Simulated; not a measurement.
# CdNi3N, PBEsol: a self-consistent calculation at fixed positions

Program: an electronic-structure code (development build), plane waves with its own PAW datasets. The cell matches entry 1563188 of the Crystallography Open Database, at 1.002 times its volume per atom.

## Input

Lengths are in Å, energies in eV and positions fractional. Keys for the starting density, mixing and convergence are left out.

```yaml
crystal:
  lattice:
    - [3.851428, 0.0, 0.0]
    - [0.0, 3.851428, 0.0]
    - [0.0, 0.0, 3.851428]
  atoms:
    - { symbol: Cd, position: [0.0, 0.0, 0.0] }
    - { symbol: Ni, position: [0.0, 0.5, 0.5] }
    - { symbol: Ni, position: [0.5, 0.0, 0.5] }
    - { symbol: Ni, position: [0.5, 0.5, 0.0] }
    - { symbol: "N", position: [0.5, 0.5, 0.5] }
kpoints:
  mp_grid: { grid: [5, 5, 5], shift: [0.0, 0.0, 0.0] }
magnetization:
  spin_polarized: false
scf:
  occupations: { method: fermi_dirac, width: 0.0519 }
  lower_state_search: "off"
hamiltonian:
  pseudopotentials: { kind: paw }
  xc: pbesol
basis:
  ecutwfc: 420
```

## Result

- Free energy: -25978.1444 eV per cell, -5195.6289 eV per atom (its zero depends on the PAW datasets)
- Energy extrapolated to zero smearing: -25978.1309 eV per cell
- Valence electrons: 79
- k-points at the start of the run: 10
- Spin: not polarised

Electrons near each atom are the smooth valence density's integral over a sphere (radii in Å: Cd 1.40, Ni 1.38, N 1.02). The spheres may overlap, only waves up to 11 Å⁻¹ are summed, and the values aren't ionic charges.

| Atom | Electrons |
|---|---|
| Cd 1 | 19.00 |
| Ni 2 | 18.13 |
| Ni 3 | 18.13 |
| Ni 4 | 18.13 |
| N 5 | 5.00 |

Long-wave Fourier components of the smooth valence density, as its integral over the cell times exp(-iG·r), in electrons:

| h k l | d, Å | Re | Im |
|---|---|---|---|
| 0 0 1 | 3.851 | -3.39 | 0.00 |
| 0 1 0 | 3.851 | -3.39 | 0.00 |
| 1 0 0 | 3.851 | -3.39 | 0.00 |
| 0 1 1 | 2.723 | 2.55 | 0.00 |
| 0 1 -1 | 2.723 | 2.55 | 0.00 |
| 1 0 1 | 2.723 | 2.55 | 0.00 |
| 1 0 -1 | 2.723 | 2.55 | 0.00 |
| 1 1 0 | 2.723 | 2.55 | 0.00 |
| 1 -1 0 | 2.723 | 2.55 | 0.00 |
| 1 1 1 | 2.224 | 42.1 | 0.00 |
| 1 1 -1 | 2.224 | 42.1 | 0.00 |
| 1 -1 1 | 2.224 | 42.1 | 0.00 |
| 1 -1 -1 | 2.224 | 42.1 | 0.00 |
| 0 0 2 | 1.926 | 41.1 | 0.00 |

This state isn't known to be the ground state.
